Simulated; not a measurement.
# Th2In6, a composed functional: a self-consistent calculation at fixed positions

Program: an electronic-structure code (development build), plane waves with its own PAW datasets. The cell is strained, with displaced atoms. It was generated, and needn't be a real material.

## Input

Lengths are in Å, energies in eV and positions fractional. Keys for the starting density, mixing and convergence are left out.

```yaml
crystal:
  lattice:
    - [5.243006, -0.115598, -5.205541]
    - [-0.11632, 4.853742, -0.000722]
    - [4.976471, -0.117042, 4.939006]
  atoms:
    - { symbol: Th, position: [0.984444, 0.000273, 0.989144] }
    - { symbol: Th, position: [0.517947, 0.042662, 0.540646] }
    - { symbol: In, position: [0.23875, 0.514701, 0.762154] }
    - { symbol: In, position: [0.736916, 0.454878, 0.240225] }
    - { symbol: In, position: [0.001733, 0.996965, 0.473314] }
    - { symbol: In, position: [0.479987, 0.9519, 0.978783] }
    - { symbol: In, position: [0.262322, 0.48854, 0.235736] }
    - { symbol: In, position: [0.739013, 0.473123, 0.733859] }
kpoints:
  mp_grid: { grid: [3, 4, 3], shift: [0.5, 0.5, 0.0] }
magnetization:
  spin_polarized: false
scf:
  occupations: { method: methfessel_paxton, width: 0.1619 }
  lower_state_search: "off"
hamiltonian:
  pseudopotentials: { kind: paw }
  xc: { exchange: { rpbe: 0.85, b88: 0.15 }, correlation: pbe }
basis:
  ecutwfc: 420
```

## Result

- Free energy: -60161.9524 eV per cell, -7520.2441 eV per atom (its zero depends on the PAW datasets)
- Energy extrapolated to zero smearing: -60161.9518 eV per cell
- Valence electrons: 102
- k-points at the start of the run: 18
- Spin: not polarised

Electrons near each atom are the smooth valence density's integral over a sphere (radii in Å: Th 1.40, In 1.40). The spheres may overlap, only waves up to 11 Å⁻¹ are summed, and the values aren't ionic charges.

| Atom | Electrons |
|---|---|
| Th 1 | 8.42 |
| Th 2 | 8.48 |
| In 3 | 11.39 |
| In 4 | 11.37 |
| In 5 | 11.33 |
| In 6 | 11.39 |
| In 7 | 11.33 |
| In 8 | 11.47 |

Long-wave Fourier components of the smooth valence density, as its integral over the cell times exp(-iG·r), in electrons:

| h k l | d, Å | Re | Im |
|---|---|---|---|
| 1 0 0 | 7.385 | -1.74 | 0.47 |
| 0 0 1 | 7.008 | 1.79 | 2.67 |
| 1 0 1 | 5.100 | -5.59 | -6.35 |
| 1 0 -1 | 5.067 | -5.45 | -0.53 |
| 0 1 0 | 4.850 | -5.87 | -3.18 |
| 1 -1 0 | 4.115 | -2.82 | 0.99 |
| 0 1 -1 | 4.052 | 1.36 | 2.85 |
| 1 1 0 | 3.995 | 7.04 | -0.05 |
| 0 1 1 | 3.927 | -3.58 | 5.32 |
| 2 0 0 | 3.693 | -7.20 | -0.77 |
| 1 -1 1 | 3.599 | -7.09 | -0.55 |
| 1 1 -1 | 3.507 | -7.20 | 1.03 |
| 0 0 2 | 3.504 | -8.44 | 0.27 |
| 1 -1 -1 | 3.500 | -7.33 | 10.0 |

This state isn't known to be the ground state.
